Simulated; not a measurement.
# I2O2Br2, PBE: a self-consistent calculation at fixed positions

Program: an electronic-structure code (development build), plane waves with its own PAW datasets. The cell is strained, with displaced atoms. It was generated, and needn't be a real material.

## Input

Lengths are in Å, energies in eV and positions fractional. Keys for the starting density, mixing and convergence are left out.

```yaml
crystal:
  lattice:
    - [4.019372, -0.099425, 0.056944]
    - [-0.08867, 3.51181, -0.003311]
    - [0.121637, -0.007929, 8.335172]
  atoms:
    - { symbol: I, position: [0.052823, 0.455378, 0.133421] }
    - { symbol: I, position: [0.498078, 0.940087, 0.888793] }
    - { symbol: O, position: [0.044025, 0.998961, 0.983811] }
    - { symbol: O, position: [0.474129, 0.543957, 0.048969] }
    - { symbol: Br, position: [0.027447, 0.017028, 0.327586] }
    - { symbol: Br, position: [0.538656, 0.495105, 0.665368] }
kpoints:
  mp_grid: { grid: [5, 5, 2], shift: [0.0, 0.0, 0.0] }
magnetization:
  spin_polarized: false
scf:
  occupations: { method: fermi_dirac }
  lower_state_search: "off"
hamiltonian:
  pseudopotentials: { kind: paw }
  xc: pbe
basis:
  ecutwfc: 420
```

## Result

- Free energy: -21712.4254 eV per cell, -3618.7376 eV per atom (its zero depends on the PAW datasets)
- Energy extrapolated to zero smearing: -21712.3817 eV per cell
- Valence electrons: 60
- k-points at the start of the run: 26
- Spin: not polarised

Electrons near each atom are the smooth valence density's integral over a sphere (radii in Å: I 1.40, O 0.95, Br 1.40). The spheres may overlap, only waves up to 11 Å⁻¹ are summed, and the values aren't ionic charges.

| Atom | Electrons |
|---|---|
| I 1 | 15.94 |
| I 2 | 15.61 |
| O 3 | 5.82 |
| O 4 | 5.93 |
| Br 5 | 6.47 |
| Br 6 | 6.23 |

Long-wave Fourier components of the smooth valence density, as its integral over the cell times exp(-iG·r), in electrons:

| h k l | d, Å | Re | Im |
|---|---|---|---|
| 0 0 1 | 8.333 | 27.5 | -2.79 |
| 0 0 2 | 4.166 | 5.37 | -2.26 |
| 1 0 0 | 4.014 | -0.77 | -5.99 |
| 1 0 1 | 3.658 | -5.50 | -25.0 |
| 1 0 -1 | 3.577 | 2.75 | 15.0 |
| 0 1 0 | 3.509 | -0.22 | 1.85 |
| 0 1 -1 | 3.235 | 5.79 | -7.71 |
| 0 1 1 | 3.233 | -3.24 | 12.6 |
| 1 0 2 | 2.933 | -4.55 | -12.4 |
| 1 0 -2 | 2.850 | -0.05 | 9.68 |
| 0 0 3 | 2.777 | -0.91 | 0.92 |
| 1 -1 0 | 2.710 | -3.88 | 8.30 |
| 0 1 -2 | 2.685 | 7.97 | -22.1 |
| 0 1 2 | 2.683 | -1.88 | 25.8 |

This state isn't known to be the ground state.
